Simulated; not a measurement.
# Nd2P6, r2SCAN: a self-consistent calculation at fixed positions

Program: an electronic-structure code (development build), plane waves with its own PAW datasets. The cell is a known structure type with other elements put in, at an estimated volume. It was generated, and needn't be a real material.

## Input

Lengths are in Å, energies in eV and positions fractional. Keys for the starting density, mixing and convergence are left out.

```yaml
crystal:
  lattice:
    - [8.648432, 0.0, 0.0]
    - [0.0, 4.324216, 0.0]
    - [0.0, 0.0, 4.324216]
  atoms:
    - { symbol: Nd, position: [0.0, 0.0, 0.0], spin: 3.0 }
    - { symbol: Nd, position: [0.5, 0.0, 0.0], spin: -3.0 }
    - { symbol: P, position: [0.0, 0.5, 0.5] }
    - { symbol: P, position: [0.5, 0.5, 0.5] }
    - { symbol: P, position: [0.25, 0.0, 0.5] }
    - { symbol: P, position: [0.75, 0.0, 0.5] }
    - { symbol: P, position: [0.25, 0.5, 0.0] }
    - { symbol: P, position: [0.75, 0.5, 0.0] }
kpoints:
  mp_grid: { grid: [2, 4, 4], shift: [0.0, 0.5, 0.5] }
magnetization:
  spin_polarized: true
scf:
  occupations: { method: fermi_dirac }
hamiltonian:
  pseudopotentials: { kind: paw }
  xc: r2scan
basis:
  ecutwfc: 500
```

## Result

- Free energy: -19248.6509 eV per cell, -2406.0814 eV per atom (its zero depends on the PAW datasets)
- Energy extrapolated to zero smearing: -19248.5771 eV per cell
- Valence electrons: 58
- k-points at the start of the run: 16 (the crystal's symmetry wasn't imposed)
- Spin: collinear
- Total spin moment of the cell: about 0.0 μB

Electrons near each atom are the smooth valence density's integral over a sphere (radii in Å: Nd 1.40, P 1.39). The spheres may overlap, only waves up to 11 Å⁻¹ are summed, and the values aren't ionic charges. The spin moments are the program's own, from other spheres that don't overlap.

| Atom | Electrons | Spin moment, μB |
|---|---|---|
| Nd 1 | 11.52 | 3.10 |
| Nd 2 | 11.52 | -3.10 |
| P 3 | 4.20 | -0.01 |
| P 4 | 4.20 | 0.01 |
| P 5 | 4.19 | 0.00 |
| P 6 | 4.19 | 0.00 |
| P 7 | 4.19 | 0.00 |
| P 8 | 4.19 | 0.00 |

Long-wave Fourier components of the smooth valence density, as its integral over the cell times exp(-iG·r), in electrons:

| h k l | d, Å | Re | Im |
|---|---|---|---|
| 0 0 1 | 4.324 | 12.6 | 0.00 |
| 0 1 0 | 4.324 | 12.6 | 0.00 |
| 2 0 0 | 4.324 | 12.7 | 0.00 |
| 0 1 1 | 3.058 | 9.60 | 0.00 |
| 0 1 -1 | 3.058 | 9.60 | 0.00 |
| 2 0 1 | 3.058 | 9.59 | 0.00 |
| 2 0 -1 | 3.058 | 9.59 | 0.00 |
| 2 1 0 | 3.058 | 9.59 | 0.00 |
| 2 -1 0 | 3.058 | 9.59 | 0.00 |
| 2 1 1 | 2.497 | 16.0 | 0.00 |
| 2 1 -1 | 2.497 | 16.0 | 0.00 |
| 2 -1 1 | 2.497 | 16.0 | 0.00 |
| 2 -1 -1 | 2.497 | 16.0 | 0.00 |
| 0 0 2 | 2.162 | 10.6 | 0.00 |

This state isn't known to be the ground state. An open f shell has many self-consistent states, and a run often ends in a higher one.
